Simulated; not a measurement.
# Br6HfCs2, a composed functional: a self-consistent calculation at fixed positions

Program: an electronic-structure code (development build), plane waves with its own PAW datasets. The cell is a known structure type with other elements put in, then strained and with its atoms displaced. It was generated, and needn't be a real material.

## Input

Lengths are in Å, energies in eV and positions fractional. Keys for the starting density, mixing and convergence are left out.

```yaml
crystal:
  lattice:
    - [0.042836, 5.37768, 5.444772]
    - [5.354395, 0.091771, 5.395837]
    - [5.394906, 5.369255, 0.05126]
  atoms:
    - { symbol: Br, position: [0.741992, 0.233712, 0.232946] }
    - { symbol: Br, position: [0.243206, 0.766017, 0.246345] }
    - { symbol: Br, position: [0.230771, 0.774123, 0.777386] }
    - { symbol: Br, position: [0.779493, 0.222542, 0.739122] }
    - { symbol: Br, position: [0.240605, 0.26036, 0.721389] }
    - { symbol: Br, position: [0.751352, 0.752576, 0.251716] }
    - { symbol: Hf, position: [0.972233, 0.00234, 0.020354] }
    - { symbol: Cs, position: [0.256036, 0.256352, 0.261395] }
    - { symbol: Cs, position: [0.76096, 0.781723, 0.720581] }
kpoints:
  mp_grid: { grid: [3, 3, 3], shift: [0.0, 0.5, 0.0] }
magnetization:
  spin_polarized: false
scf:
  occupations: { method: fermi_dirac }
  lower_state_search: "off"
hamiltonian:
  pseudopotentials: { kind: paw }
  xc: { exchange: { b88: 0.63, slater: 0.37 }, correlation: vwn5 }
basis:
  ecutwfc: 420
```

## Result

- Free energy: -43747.9875 eV per cell, -4860.8875 eV per atom (its zero depends on the PAW datasets)
- Energy extrapolated to zero smearing: -43747.9875 eV per cell
- Valence electrons: 86
- k-points at the start of the run: 14
- Spin: not polarised

Electrons near each atom are the smooth valence density's integral over a sphere (radii in Å: Br 1.40, Hf 1.40, Cs 1.40). The spheres may overlap, only waves up to 11 Å⁻¹ are summed, and the values aren't ionic charges.

| Atom | Electrons |
|---|---|
| Br 1 | 6.25 |
| Br 2 | 6.14 |
| Br 3 | 6.19 |
| Br 4 | 6.18 |
| Br 5 | 6.11 |
| Br 6 | 6.16 |
| Hf 7 | 24.04 |
| Cs 8 | 6.70 |
| Cs 9 | 6.70 |

Long-wave Fourier components of the smooth valence density, as its integral over the cell times exp(-iG·r), in electrons:

| h k l | d, Å | Re | Im |
|---|---|---|---|
| 1 1 1 | 6.259 | 26.9 | 0.82 |
| 1 0 0 | 6.192 | 25.0 | 3.76 |
| 0 0 1 | 6.180 | 21.4 | -3.03 |
| 0 1 0 | 6.117 | 26.8 | -0.42 |
| 1 1 0 | 5.394 | 20.7 | 6.12 |
| 0 1 1 | 5.353 | 20.9 | -0.48 |
| 1 0 1 | 5.326 | 20.6 | 3.00 |
| 2 1 1 | 3.826 | 19.7 | 3.21 |
| 1 1 2 | 3.805 | 20.4 | -1.60 |
| 1 2 1 | 3.800 | 20.4 | -1.60 |
| 1 0 -1 | 3.799 | 19.3 | 3.54 |
| 0 1 -1 | 3.755 | 19.8 | 1.91 |
| 1 -1 0 | 3.747 | 20.2 | 4.76 |
| 2 2 1 | 3.268 | 19.2 | 3.56 |

This state isn't known to be the ground state.
